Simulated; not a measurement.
# Rh4Si4, a composed functional: a self-consistent calculation at fixed positions

Program: an electronic-structure code (development build), plane waves with its own PAW datasets. The cell is strained, with displaced atoms. It was generated, and needn't be a real material.

## Input

Lengths are in Å, energies in eV and positions fractional. Keys for the starting density, mixing and convergence are left out.

```yaml
crystal:
  lattice:
    - [4.651309, 0.008379, -0.014278]
    - [0.008343, 4.603099, -0.018141]
    - [2.182991, -0.015809, 4.977646]
  atoms:
    - { symbol: Rh, position: [0.14924, 0.863619, 0.107572] }
    - { symbol: Rh, position: [0.332204, 0.34009, 0.462644] }
    - { symbol: Rh, position: [0.681182, 0.179947, 0.904746] }
    - { symbol: Rh, position: [0.718377, 0.681669, 0.601459] }
    - { symbol: Si, position: [0.241178, 0.85699, 0.575719] }
    - { symbol: Si, position: [0.265989, 0.43382, 0.926038] }
    - { symbol: Si, position: [0.818225, 0.147342, 0.373703] }
    - { symbol: Si, position: [0.711609, 0.662726, 0.092634] }
kpoints:
  mp_grid: { grid: [3, 3, 2], shift: [0, 0, 0] }
magnetization:
  spin_polarized: false
scf:
  occupations: { method: fermi_dirac }
hamiltonian:
  pseudopotentials: { kind: paw }
  xc:
    exchange: pbe
    correlation: pbe
    exx: { coeff: 0.413, omega: 0.216 }
basis:
  ecutwfc: 420
```

## Result

The hybrid ran on the mesh above. Its free energy and density were then corrected to a 4×4×4 mesh, by adding the change that a PBE run showed between the two meshes.

- Free energy: -28175.8612 eV per cell, -3521.9826 eV per atom (its zero depends on the PAW datasets)
- Valence electrons: 84
- k-points at the start of the run: 10
- Spin: not polarised

Electrons near each atom are the smooth valence density's integral over a sphere (radii in Å: Rh 1.40, Si 1.40). The spheres may overlap, only waves up to 11 Å⁻¹ are summed, and the values aren't ionic charges.

| Atom | Electrons |
|---|---|
| Rh 1 | 17.04 |
| Rh 2 | 16.78 |
| Rh 3 | 16.62 |
| Rh 4 | 16.73 |
| Si 5 | 3.70 |
| Si 6 | 4.12 |
| Si 7 | 4.12 |
| Si 8 | 3.73 |

Long-wave Fourier components of the smooth valence density, as its integral over the cell times exp(-iG·r), in electrons:

| h k l | d, Å | Re | Im |
|---|---|---|---|
| 0 0 1 | 4.984 | -2.09 | 3.44 |
| 0 1 0 | 4.603 | 1.28 | -0.21 |
| 1 0 0 | 4.265 | -6.74 | 2.68 |
| 1 0 1 | 4.163 | -10.9 | -5.78 |
| 0 1 -1 | 3.395 | 14.6 | 3.38 |
| 0 1 1 | 3.368 | 19.6 | -4.35 |
| 1 1 0 | 3.139 | 4.96 | 11.0 |
| 1 -1 0 | 3.119 | 8.61 | -12.0 |
| 1 -1 1 | 3.088 | -32.6 | -7.48 |
| 1 1 1 | 3.087 | 24.6 | -4.38 |
| 1 0 -1 | 2.745 | 23.3 | 8.25 |
| 1 0 2 | 2.664 | -8.12 | -13.1 |
| 0 0 2 | 2.492 | 16.7 | -4.91 |
| 1 1 -1 | 2.366 | 19.1 | 7.31 |

This state isn't known to be the ground state.
